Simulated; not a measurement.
# Ba2YFe3O7, a composed functional: a self-consistent calculation at fixed positions

Program: an electronic-structure code (development build), plane waves with its own PAW datasets. The cell is a known structure type with other elements put in, at an estimated volume. It was generated, and needn't be a real material.

## Input

Lengths are in Å, energies in eV and positions fractional. Keys for the starting density, mixing and convergence are left out.

```yaml
crystal:
  lattice:
    - [3.77197111, 0.0, 0.0]
    - [0.0, 3.83832956, 0.0]
    - [0.0, 0.0, 11.51093488]
  atoms:
    - { symbol: Ba, position: [0.5, 0.5, 0.1827] }
    - { symbol: Ba, position: [0.5, 0.5, 0.8173] }
    - { symbol: "Y", position: [0.5, 0.5, 0.5] }
    - { symbol: Fe, position: [0.0, 0.0, 0.0] }
    - { symbol: Fe, position: [0.0, 0.0, 0.3545] }
    - { symbol: Fe, position: [0.0, 0.0, 0.6455] }
    - { symbol: O, position: [0.0, 0.0, 0.1588] }
    - { symbol: O, position: [0.0, 0.0, 0.8412] }
    - { symbol: O, position: [0.5, 0.0, 0.3775] }
    - { symbol: O, position: [0.5, 0.0, 0.6225] }
    - { symbol: O, position: [0.0, 0.5, 0.377] }
    - { symbol: O, position: [0.0, 0.5, 0.623] }
    - { symbol: O, position: [0.0, 0.5, 0.0] }
kpoints:
  mp_grid: { grid: [5, 5, 2], shift: [0.0, 0.5, 0.0] }
magnetization:
  spin_polarized: false
scf:
  occupations: { method: fermi_dirac }
  lower_state_search: "off"
hamiltonian:
  pseudopotentials: { kind: paw }
  xc: { exchange: rpw86, correlation: pbe }
basis:
  ecutwfc: 420
```

## Result

- Free energy: -33435.2810 eV per cell, -2571.9447 eV per atom (its zero depends on the PAW datasets)
- Energy extrapolated to zero smearing: -33434.9786 eV per cell
- Valence electrons: 121
- k-points at the start of the run: 18
- Spin: not polarised

Electrons near each atom are the smooth valence density's integral over a sphere (radii in Å: Ba 1.40, Y 1.40, Fe 1.40, O 0.95). The spheres may overlap, only waves up to 11 Å⁻¹ are summed, and the values aren't ionic charges.

| Atom | Electrons |
|---|---|
| Ba 1 | 7.44 |
| Ba 2 | 7.44 |
| Y 3 | 9.02 |
| Fe 4 | 16.63 |
| Fe 5 | 16.37 |
| Fe 6 | 16.37 |
| O 7 | 5.68 |
| O 8 | 5.68 |
| O 9 | 5.76 |
| O 10 | 5.76 |
| O 11 | 5.75 |
| O 12 | 5.75 |
| O 13 | 5.67 |

Long-wave Fourier components of the smooth valence density, as its integral over the cell times exp(-iG·r), in electrons:

| h k l | d, Å | Re | Im |
|---|---|---|---|
| 0 0 1 | 11.511 | -10.8 | 0.00 |
| 0 0 2 | 5.755 | 7.73 | 0.00 |
| 0 1 0 | 3.838 | 26.7 | 0.00 |
| 0 0 3 | 3.837 | 28.7 | 0.00 |
| 1 0 0 | 3.772 | 36.8 | 0.00 |
| 0 1 1 | 3.641 | 0.20 | 0.00 |
| 0 1 -1 | 3.641 | 0.20 | 0.00 |
| 1 0 1 | 3.584 | 10.1 | 0.00 |
| 1 0 -1 | 3.584 | 10.1 | 0.00 |
| 0 1 2 | 3.193 | -3.20 | 0.00 |
| 0 1 -2 | 3.193 | -3.20 | 0.00 |
| 1 0 2 | 3.155 | 5.84 | 0.00 |
| 1 0 -2 | 3.155 | 5.84 | 0.00 |
| 0 0 4 | 2.878 | -22.8 | 0.00 |

This state isn't known to be the ground state.
